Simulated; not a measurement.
# MgSe, PBE: a self-consistent calculation at fixed positions

Program: an electronic-structure code (development build), plane waves with its own PAW datasets. The cell is a known structure type with other elements put in, at an estimated volume. It was generated, and needn't be a real material.

## Input

Lengths are in Å, energies in eV and positions fractional. Keys for the starting density, mixing and convergence are left out.

```yaml
crystal:
  lattice:
    - [0.0, 2.712153, 2.712153]
    - [2.712153, 0.0, 2.712153]
    - [2.712153, 2.712153, 0.0]
  atoms:
    - { symbol: Mg, position: [0.0, 0.0, 0.0] }
    - { symbol: Se, position: [0.5, 0.5, 0.5] }
kpoints:
  mp_grid: { grid: [6, 6, 6], shift: [0.0, 0.0, 0.0] }
magnetization:
  spin_polarized: false
scf:
  occupations: { method: fermi_dirac }
  lower_state_search: "off"
hamiltonian:
  pseudopotentials: { kind: paw }
  xc: pbe
basis:
  ecutwfc: 420
```

## Result

- Free energy: -7395.3410 eV per cell, -3697.6705 eV per atom (its zero depends on the PAW datasets)
- Energy extrapolated to zero smearing: -7395.3410 eV per cell
- Valence electrons: 26
- k-points at the start of the run: 16
- Spin: not polarised

Electrons near each atom are the smooth valence density's integral over a sphere (radii in Å: Mg 1.40, Se 1.40). The spheres may overlap, only waves up to 11 Å⁻¹ are summed, and the values aren't ionic charges.

| Atom | Electrons |
|---|---|
| Mg 1 | 8.97 |
| Se 2 | 15.23 |

Long-wave Fourier components of the smooth valence density, as its integral over the cell times exp(-iG·r), in electrons:

| h k l | d, Å | Re | Im |
|---|---|---|---|
| 0 0 1 | 3.132 | -4.09 | 0.00 |
| 0 1 0 | 3.132 | -4.09 | 0.00 |
| 1 0 0 | 3.132 | -4.09 | 0.00 |
| 1 1 1 | 3.132 | -4.09 | 0.00 |
| 0 1 1 | 2.712 | 16.9 | 0.00 |
| 1 0 1 | 2.712 | 16.9 | 0.00 |
| 1 1 0 | 2.712 | 16.9 | 0.00 |
| 0 1 -1 | 1.918 | 13.0 | 0.00 |
| 1 0 -1 | 1.918 | 13.0 | 0.00 |
| 1 1 2 | 1.918 | 13.0 | 0.00 |
| 1 2 1 | 1.918 | 13.0 | 0.00 |
| 1 -1 0 | 1.918 | 13.0 | 0.00 |
| 2 1 1 | 1.918 | 13.0 | 0.00 |
| 0 1 2 | 1.635 | -1.21 | 0.00 |

This state isn't known to be the ground state.
